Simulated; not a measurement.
# Cu2Gd, PBE: a self-consistent calculation at fixed positions

Program: an electronic-structure code (development build), plane waves with its own PAW datasets. The cell is a known structure type with other elements put in, at an estimated volume. It was generated, and needn't be a real material.

## Input

Lengths are in Å, energies in eV and positions fractional. Keys for the starting density, mixing and convergence are left out.

```yaml
crystal:
  lattice:
    - [0.0, 3.435204, 0.0]
    - [3.435204, 0.0, 0.0]
    - [1.717602, 1.717602, -4.291481]
  atoms:
    - { symbol: Cu, position: [0.327, 0.327, 0.346] }
    - { symbol: Cu, position: [0.673, 0.673, 0.654] }
    - { symbol: Gd, position: [0.0, 0.0, 0.0] }
kpoints:
  mp_grid: { grid: [6, 6, 4], shift: [0.0, 0.0, 0.0] }
magnetization:
  spin_polarized: false
scf:
  occupations: { method: fermi_dirac, width: 0.1286 }
  lower_state_search: "off"
hamiltonian:
  pseudopotentials: { kind: paw }
  xc: pbe
basis:
  ecutwfc: 420
```

## Result

- Free energy: -22575.9575 eV per cell, -7525.3192 eV per atom (its zero depends on the PAW datasets)
- Energy extrapolated to zero smearing: -22575.3968 eV per cell
- Valence electrons: 56
- k-points at the start of the run: 47
- Spin: not polarised

Electrons near each atom are the smooth valence density's integral over a sphere (radii in Å: Cu 1.40, Gd 1.40). The spheres may overlap, only waves up to 11 Å⁻¹ are summed, and the values aren't ionic charges.

| Atom | Electrons |
|---|---|
| Cu 1 | 18.48 |
| Cu 2 | 18.48 |
| Gd 3 | 16.00 |

Long-wave Fourier components of the smooth valence density, as the integral over the cell of the density times exp(-iG·r), in electrons:

| h k l | d, Å | Re | Im |
|---|---|---|---|
| 0 0 1 | 4.292 | -5.32 | 0.00 |
| 0 1 0 | 3.189 | -2.88 | 0.00 |
| 0 1 1 | 3.189 | -2.88 | 0.00 |
| 1 0 0 | 3.189 | -2.88 | 0.00 |
| 1 0 1 | 3.189 | -2.88 | 0.00 |
| 1 1 1 | 2.429 | 34.5 | 0.00 |
| 1 -1 0 | 2.429 | 34.5 | 0.00 |
| 0 1 2 | 2.198 | 31.7 | 0.00 |
| 0 1 -1 | 2.198 | 31.7 | 0.00 |
| 1 0 2 | 2.198 | 31.7 | 0.00 |
| 1 0 -1 | 2.198 | 31.7 | 0.00 |
| 0 0 2 | 2.146 | -1.27 | 0.00 |
| 1 1 0 | 2.114 | -6.16 | 0.00 |
| 1 1 2 | 2.114 | -6.17 | 0.00 |

This state isn't known to be the ground state. Spin polarisation was switched off, and a magnetic state may lie much lower.
